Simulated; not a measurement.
# Cd2Ni6, PBE: a self-consistent calculation at fixed positions

Program: an electronic-structure code (development build), plane waves with its own PAW datasets. The cell is a known structure type with other elements put in, at an estimated volume. It was generated, and needn't be a real material.

## Input

Lengths are in Å, energies in eV and positions fractional. Keys for the starting density, mixing and convergence are left out.

```yaml
crystal:
  lattice:
    - [2.608293, 4.517693, 0.0]
    - [-2.608293, 4.517693, 0.0]
    - [0.0, -3.011796, 4.620744]
  atoms:
    - { symbol: Cd, position: [0.0, 0.0, 0.0] }
    - { symbol: Cd, position: [0.5, 0.5, 0.5] }
    - { symbol: Ni, position: [0.878, 0.622, 0.75] }
    - { symbol: Ni, position: [0.25, 0.878, 0.75] }
    - { symbol: Ni, position: [0.622, 0.25, 0.75] }
    - { symbol: Ni, position: [0.122, 0.378, 0.25] }
    - { symbol: Ni, position: [0.75, 0.122, 0.25] }
    - { symbol: Ni, position: [0.378, 0.75, 0.25] }
kpoints:
  mp_grid: { grid: [4, 4, 4], shift: [0.0, 0.0, 0.0] }
magnetization:
  spin_polarized: false
scf:
  occupations: { method: gaussian, width: 0.0276 }
  lower_state_search: "off"
hamiltonian:
  pseudopotentials: { kind: paw }
  xc: pbe
basis:
  ecutwfc: 420
```

## Result

- Free energy: -51520.5298 eV per cell, -6440.0662 eV per atom (its zero depends on the PAW datasets)
- Energy extrapolated to zero smearing: -51520.5261 eV per cell
- Valence electrons: 148
- k-points at the start of the run: 13
- Spin: not polarised

Electrons near each atom are the smooth valence density's integral over a sphere (radii in Å: Cd 1.40, Ni 1.38). The spheres may overlap, only waves up to 11 Å⁻¹ are summed, and the values aren't ionic charges.

| Atom | Electrons |
|---|---|
| Cd 1 | 21.42 |
| Cd 2 | 21.42 |
| Ni 3 | 18.51 |
| Ni 4 | 18.51 |
| Ni 5 | 18.51 |
| Ni 6 | 18.51 |
| Ni 7 | 18.51 |
| Ni 8 | 18.51 |

Long-wave Fourier components of the smooth valence density, as its integral over the cell times exp(-iG·r), in electrons:

| h k l | d, Å | Re | Im |
|---|---|---|---|
| 0 1 -1 | 3.785 | 42.3 | 0.00 |
| 1 0 -1 | 3.785 | 42.3 | 0.00 |
| 1 1 0 | 3.785 | 42.3 | 0.00 |
| 0 1 1 | 2.750 | 15.0 | 0.00 |
| 1 0 1 | 2.750 | 15.0 | 0.00 |
| 1 1 -2 | 2.750 | 15.0 | 0.00 |
| 1 2 -1 | 2.608 | -11.9 | 0.00 |
| 1 -1 0 | 2.608 | -11.9 | 0.00 |
| 2 1 -1 | 2.608 | -11.9 | 0.00 |
| 0 0 2 | 2.310 | -48.8 | 0.00 |
| 1 2 -2 | 2.271 | -56.5 | 0.00 |
| 2 1 -2 | 2.271 | 56.5 | 0.00 |
| 1 2 0 | 2.271 | 56.5 | 0.00 |
| 1 -1 1 | 2.271 | 56.5 | 0.00 |

This state isn't known to be the ground state.
